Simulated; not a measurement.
# Se2Nd2, PBE +U: a self-consistent calculation at fixed positions

Program: an electronic-structure code (development build), plane waves with its own PAW datasets. The cell matches entry 1537356 of the Crystallography Open Database, at 1.034 times its volume per atom.

## Input

Lengths are in Å, energies in eV and positions fractional. Keys for the starting density, mixing and convergence are left out.

```yaml
crystal:
  lattice:
    - [0.0, 2.97216712, 2.97216712]
    - [5.94433425, 0.0, 5.94433425]
    - [2.97216712, 2.97216712, 0.0]
  atoms:
    - { symbol: Se, position: [0.5, 0.25, 0.5] }
    - { symbol: Se, position: [0.5, 0.75, 0.5] }
    - { symbol: Nd, position: [0.0, 0.0, 0.0], spin: 3.0 }
    - { symbol: Nd, position: [0.0, 0.5, 0.0], spin: 3.0 }
kpoints:
  mp_grid: { grid: [5, 3, 5], shift: [0.0, 0.0, 0.0] }
magnetization:
  spin_polarized: true
scf:
  occupations: { method: fermi_dirac }
hamiltonian:
  pseudopotentials: { kind: paw }
  xc: pbe
  hubbard:
    projectors: all-electron-ortho-atomic
    sites: [{ species: Nd, l: f, u_eff: 2.64 }]
basis:
  ecutwfc: 420
```

## Result

- Free energy: -25607.0408 eV per cell, -6401.7602 eV per atom (its zero depends on the PAW datasets)
- Energy extrapolated to zero smearing: -25606.9679 eV per cell
- Valence electrons: 60
- k-points at the start of the run: 38 (the crystal's symmetry wasn't imposed)
- Spin: collinear
- Total spin moment of the cell: about 7.3 μB

Electrons near each atom are the smooth valence density's integral over a sphere (radii in Å: Se 1.40, Nd 1.40). The spheres may overlap, only waves up to 11 Å⁻¹ are summed, and the values aren't ionic charges. The spin moments are the program's own, from other spheres that don't overlap.

| Atom | Electrons | Spin moment, μB |
|---|---|---|
| Se 1 | 15.26 | -0.03 |
| Se 2 | 15.26 | -0.03 |
| Nd 3 | 11.60 | 3.44 |
| Nd 4 | 11.60 | 3.44 |

Long-wave Fourier components of the smooth valence density, as its integral over the cell times exp(-iG·r), in electrons:

| h k l | d, Å | Re | Im |
|---|---|---|---|
| 0 2 0 | 3.432 | -8.31 | 0.00 |
| 1 2 1 | 3.432 | -8.31 | 0.00 |
| 0 0 1 | 3.432 | -8.31 | 0.00 |
| 1 0 0 | 3.432 | -8.31 | 0.00 |
| 1 2 0 | 2.972 | 34.8 | 0.00 |
| 0 2 1 | 2.972 | 34.8 | 0.00 |
| 1 0 1 | 2.972 | 34.9 | 0.00 |
| 1 4 1 | 2.102 | 23.6 | 0.00 |
| 0 2 -1 | 2.102 | 23.6 | 0.00 |
| 1 -2 0 | 2.102 | 23.6 | 0.00 |
| 1 0 -1 | 2.102 | 23.6 | 0.00 |
| 1 2 2 | 2.102 | 23.6 | 0.00 |
| 2 2 1 | 2.102 | 23.6 | 0.00 |
| 1 4 0 | 1.792 | -8.97 | 0.00 |

This state isn't known to be the ground state. An open f shell has many self-consistent states, and a run often ends in a higher one.
